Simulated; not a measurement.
# AgH4, r2SCAN: a self-consistent calculation at fixed positions

Program: an electronic-structure code (development build), plane waves with its own PAW datasets. The system is an isolated atom, molecule or cluster in a periodic box.

## Input

Lengths are in Å, energies in eV and positions fractional. Keys for the starting density, mixing and convergence are left out.

```yaml
crystal:
  lattice:
    - [11.584889, 0.0, 0.0]
    - [0.0, 11.584889, 0.0]
    - [0.0, 0.0, 11.584889]
  atoms:
    - { symbol: Ag, position: [0.5, 0.5, 0.5] }
    - { symbol: H, position: [0.58847104, 0.58847104, 0.58847104] }
    - { symbol: H, position: [0.58847104, 0.41152896, 0.41152896] }
    - { symbol: H, position: [0.41152896, 0.58847104, 0.41152896] }
    - { symbol: H, position: [0.41152896, 0.41152896, 0.58847104] }
  symmetry: { detect: false, time_reversal: true }
kpoints:
  mp_grid: { grid: [1, 1, 1], shift: [0.0, 0.0, 0.0] }
magnetization:
  spin_polarized: false
scf:
  occupations: { method: gaussian, width: 0.0425 }
  lower_state_search: "off"
hamiltonian:
  pseudopotentials: { kind: paw }
  xc: r2scan
basis:
  ecutwfc: 500
```

## Result

- Free energy: -7659.0228 eV per cell, -1531.8046 eV per atom (its zero depends on the PAW datasets)
- Energy extrapolated to zero smearing: -7658.9869 eV per cell
- Valence electrons: 23
- k-points at the start of the run: 1
- Spin: not polarised

Electrons near each atom are the smooth valence density's integral over a sphere (radii in Å: Ag 1.40, H 0.66). The spheres may overlap, only waves up to 11 Å⁻¹ are summed, and the values aren't ionic charges.

| Atom | Electrons |
|---|---|
| Ag 1 | 18.09 |
| H 2 | 0.55 |
| H 3 | 0.55 |
| H 4 | 0.55 |
| H 5 | 0.55 |

Long-wave Fourier components of the smooth valence density, as its integral over the cell times exp(-iG·r), in electrons:

| h k l | d, Å | Re | Im |
|---|---|---|---|
| 0 0 1 | 11.585 | -21.7 | 0.00 |
| 0 1 0 | 11.585 | -21.7 | 0.00 |
| 1 0 0 | 11.585 | -21.7 | 0.00 |
| 0 1 1 | 8.192 | 20.5 | 0.00 |
| 0 1 -1 | 8.192 | 20.5 | 0.00 |
| 1 0 1 | 8.192 | 20.5 | 0.00 |
| 1 0 -1 | 8.192 | 20.5 | 0.00 |
| 1 1 0 | 8.192 | 20.5 | 0.00 |
| 1 -1 0 | 8.192 | 20.5 | 0.00 |
| 1 1 1 | 6.689 | -19.5 | -0.54 |
| 1 1 -1 | 6.689 | -19.5 | 0.54 |
| 1 -1 1 | 6.689 | -19.5 | 0.54 |
| 1 -1 -1 | 6.689 | -19.5 | -0.54 |
| 0 0 2 | 5.792 | 18.3 | 0.00 |

This state isn't known to be the ground state.
